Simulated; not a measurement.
# Ru2Ge2Nd, r2SCAN: a self-consistent calculation at fixed positions

Program: an electronic-structure code (development build), plane waves with its own PAW datasets. The cell matches entry 1540157 of the Crystallography Open Database, at 1.005 times its volume per atom.

## Input

Lengths are in Å, energies in eV and positions fractional. Keys for the starting density, mixing and convergence are left out.

```yaml
crystal:
  lattice:
    - [-2.13567148, 2.13567148, 4.96653809]
    - [2.13567148, -2.13567148, 4.96653809]
    - [2.13567148, 2.13567148, -4.96653809]
  atoms:
    - { symbol: Ru, position: [0.75, 0.25, 0.5], spin: 2.0 }
    - { symbol: Ru, position: [0.25, 0.75, 0.5], spin: 2.0 }
    - { symbol: Ge, position: [0.38, 0.38, 0.0] }
    - { symbol: Ge, position: [0.62, 0.62, 0.0] }
    - { symbol: Nd, position: [0.0, 0.0, 0.0], spin: 3.0 }
kpoints:
  mp_grid: { grid: [5, 5, 6], shift: [0.5, 0.5, 0.5] }
magnetization:
  spin_polarized: true
scf:
  occupations: { method: methfessel_paxton, width: 0.0151 }
hamiltonian:
  pseudopotentials: { kind: paw }
  xc: r2scan
basis:
  ecutwfc: 500
```

## Result

- Free energy: -27735.7203 eV per cell, -5547.1441 eV per atom (its zero depends on the PAW datasets)
- Energy extrapolated to zero smearing: -27735.7204 eV per cell
- Valence electrons: 74
- k-points at the start of the run: 75 (the crystal's symmetry wasn't imposed)
- Spin: collinear
- Total spin moment of the cell: about 3.1 μB

Electrons near each atom are the smooth valence density's integral over a sphere (radii in Å: Ru 1.40, Ge 1.40, Nd 1.40). The spheres may overlap, only waves up to 11 Å⁻¹ are summed, and the values aren't ionic charges. The spin moments are the program's own, from other spheres that don't overlap.

| Atom | Electrons | Spin moment, μB |
|---|---|---|
| Ru 1 | 15.30 | -0.06 |
| Ru 2 | 15.30 | -0.06 |
| Ge 3 | 13.44 | 0.00 |
| Ge 4 | 13.44 | 0.00 |
| Nd 5 | 11.46 | 3.13 |

Long-wave Fourier components of the smooth valence density, as its integral over the cell times exp(-iG·r), in electrons:

| h k l | d, Å | Re | Im |
|---|---|---|---|
| 1 1 -1 | 4.966 | -14.8 | 0.00 |
| 0 1 0 | 3.924 | -7.48 | 0.00 |
| 0 1 -1 | 3.924 | -7.49 | 0.00 |
| 1 0 0 | 3.924 | -7.49 | 0.00 |
| 1 0 -1 | 3.924 | -7.49 | 0.00 |
| 0 0 1 | 3.020 | 6.53 | 0.00 |
| 1 -1 0 | 3.020 | 6.53 | 0.00 |
| 1 2 -2 | 2.617 | 16.7 | 0.00 |
| 1 2 -1 | 2.617 | 16.7 | 0.00 |
| 2 1 -2 | 2.617 | 16.7 | 0.00 |
| 2 1 -1 | 2.617 | 16.7 | 0.00 |
| 0 2 -1 | 2.581 | 22.9 | 0.00 |
| 1 1 0 | 2.581 | 22.9 | 0.00 |
| 1 1 -2 | 2.581 | 22.9 | 0.00 |

This state isn't known to be the ground state. An open f shell has many self-consistent states, and a run often ends in a higher one.
